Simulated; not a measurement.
# Ca4Cd2As4, r2SCAN: a self-consistent calculation at fixed positions

Program: an electronic-structure code (development build), plane waves with its own PAW datasets. The cell is disordered. It was generated, and needn't be a real material.

## Input

Lengths are in Å, energies in eV and positions fractional. Keys for the starting density, mixing and convergence are left out.

```yaml
crystal:
  lattice:
    - [6.130454, -0.083121, -0.666362]
    - [0.10424, 6.774411, 0.731167]
    - [-0.893902, -0.81087, 6.890192]
  atoms:
    - { symbol: Ca, position: [0.250976, 0.807754, 0.290406] }
    - { symbol: Ca, position: [0.463634, 0.490844, 0.001331] }
    - { symbol: Ca, position: [0.125631, 0.095794, 0.82263] }
    - { symbol: Ca, position: [0.842469, 0.146378, 0.187799] }
    - { symbol: Cd, position: [0.59623, 0.886834, 0.81101] }
    - { symbol: Cd, position: [0.198392, 0.403389, 0.501156] }
    - { symbol: As, position: [0.8316, 0.791183, 0.458698] }
    - { symbol: As, position: [0.658883, 0.498635, 0.635514] }
    - { symbol: As, position: [0.003455, 0.671015, 0.878554] }
    - { symbol: As, position: [0.554259, 0.140323, 0.486455] }
kpoints:
  mp_grid: { grid: [3, 3, 3], shift: [0.5, 0.5, 0.0] }
magnetization:
  spin_polarized: false
scf:
  occupations: { method: fermi_dirac }
  lower_state_search: "off"
hamiltonian:
  pseudopotentials: { kind: paw }
  xc: r2scan
basis:
  ecutwfc: 500
```

## Result

- Free energy: -43282.6203 eV per cell, -4328.2620 eV per atom (its zero depends on the PAW datasets)
- Energy extrapolated to zero smearing: -43282.5147 eV per cell
- Valence electrons: 140
- k-points at the start of the run: 14
- Spin: not polarised

Electrons near each atom are the smooth valence density's integral over a sphere (radii in Å: Ca 1.40, Cd 1.40, As 1.40). The spheres may overlap, only waves up to 11 Å⁻¹ are summed, and the values aren't ionic charges.

| Atom | Electrons |
|---|---|
| Ca 1 | 8.39 |
| Ca 2 | 8.37 |
| Ca 3 | 8.35 |
| Ca 4 | 8.39 |
| Cd 5 | 18.74 |
| Cd 6 | 18.73 |
| As 7 | 13.88 |
| As 8 | 13.94 |
| As 9 | 13.95 |
| As 10 | 13.94 |

Long-wave Fourier components of the smooth valence density, as its integral over the cell times exp(-iG·r), in electrons:

| h k l | d, Å | Re | Im |
|---|---|---|---|
| 0 1 0 | 6.814 | -2.38 | 12.1 |
| 0 0 1 | 6.804 | -24.1 | 23.7 |
| 1 0 0 | 5.998 | -6.62 | 11.2 |
| 1 0 -1 | 5.128 | 15.8 | 6.69 |
| 0 1 -1 | 4.849 | 18.2 | 18.3 |
| 0 1 1 | 4.781 | -2.56 | 8.94 |
| 1 -1 0 | 4.531 | 7.13 | 5.36 |
| 1 1 0 | 4.474 | -19.5 | 22.0 |
| 1 -1 -1 | 4.098 | -8.80 | -6.97 |
| 1 1 -1 | 4.097 | 10.1 | 7.11 |
| 1 0 1 | 4.057 | -4.27 | -10.5 |
| 1 -1 1 | 3.512 | -1.36 | 10.3 |
| 1 1 1 | 3.460 | 25.4 | -34.2 |
| 0 2 0 | 3.407 | 2.77 | 6.94 |

This state isn't known to be the ground state.
